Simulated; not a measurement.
# Gd2Ir4, a composed functional: a self-consistent calculation at fixed positions

Program: an electronic-structure code (development build), plane waves with its own PAW datasets. The cell matches entry 2310173 of the Crystallography Open Database, at 0.982 times its volume per atom.

## Input

Lengths are in Å, energies in eV and positions fractional. Keys for the starting density, mixing and convergence are left out.

```yaml
crystal:
  lattice:
    - [0.0, 3.752331, 3.752331]
    - [3.752331, 0.0, 3.752331]
    - [3.752331, 3.752331, 0.0]
  atoms:
    - { symbol: Gd, position: [0.0, 0.0, 0.0], spin: 7.0 }
    - { symbol: Gd, position: [0.25, 0.25, 0.25], spin: 7.0 }
    - { symbol: Ir, position: [0.625, 0.625, 0.625], spin: 1.0 }
    - { symbol: Ir, position: [0.125, 0.625, 0.625], spin: 1.0 }
    - { symbol: Ir, position: [0.625, 0.625, 0.125], spin: 1.0 }
    - { symbol: Ir, position: [0.625, 0.125, 0.625], spin: 1.0 }
kpoints:
  mp_grid: { grid: [3, 3, 3], shift: [0, 0, 0] }
magnetization:
  spin_polarized: true
scf:
  occupations: { method: fermi_dirac, width: 0.0602 }
  lower_state_search: full
hamiltonian:
  pseudopotentials: { kind: paw }
  xc:
    exchange: hjs_pbesol
    correlation: pbesol
    exx: { coeff: 0.349, omega: 0.206 }
basis:
  ecutwfc: 420
```

## Result

The hybrid ran on the mesh above. Its free energy and density were then corrected to a 4×4×4 mesh, by adding the change that a PBEsol run showed between the two meshes.

- Free energy: -65946.2416 eV per cell, -10991.0403 eV per atom (its zero depends on the PAW datasets)
- Valence electrons: 104
- Spin: collinear
- Total spin moment of the cell: about 13.6 μB

Electrons near each atom are the smooth valence density's integral over a sphere (radii in Å: Gd 1.40, Ir 1.40). The spheres may overlap, only waves up to 11 Å⁻¹ are summed, and the values aren't ionic charges. The spin moments are the program's own, from other spheres that don't overlap.

| Atom | Electrons | Spin moment, μB |
|---|---|---|
| Gd 1 | 15.77 | 7.13 |
| Gd 2 | 15.77 | 7.13 |
| Ir 3 | 16.24 | -0.21 |
| Ir 4 | 16.24 | -0.21 |
| Ir 5 | 16.24 | -0.21 |
| Ir 6 | 16.22 | -0.33 |

Long-wave Fourier components of the smooth valence density, as its integral over the cell times exp(-iG·r), in electrons:

| h k l | d, Å | Re | Im |
|---|---|---|---|
| 0 0 1 | 4.333 | -5.09 | 5.09 |
| 0 1 0 | 4.333 | -5.11 | 5.11 |
| 1 0 0 | 4.333 | -5.09 | 5.09 |
| 1 1 1 | 4.333 | -5.09 | -5.09 |
| 0 1 -1 | 2.653 | 18.3 | 0.00 |
| 1 0 -1 | 2.653 | 18.3 | 0.00 |
| 1 1 2 | 2.653 | 18.3 | 0.00 |
| 1 2 1 | 2.653 | 18.3 | 0.00 |
| 1 -1 0 | 2.653 | 18.3 | 0.00 |
| 2 1 1 | 2.653 | 18.3 | 0.00 |
| 0 1 2 | 2.263 | 17.6 | 17.6 |
| 0 2 1 | 2.263 | 17.6 | 17.6 |
| 1 0 2 | 2.263 | 17.6 | 17.6 |
| 1 1 -1 | 2.263 | 17.6 | -17.6 |

This state isn't known to be the ground state.
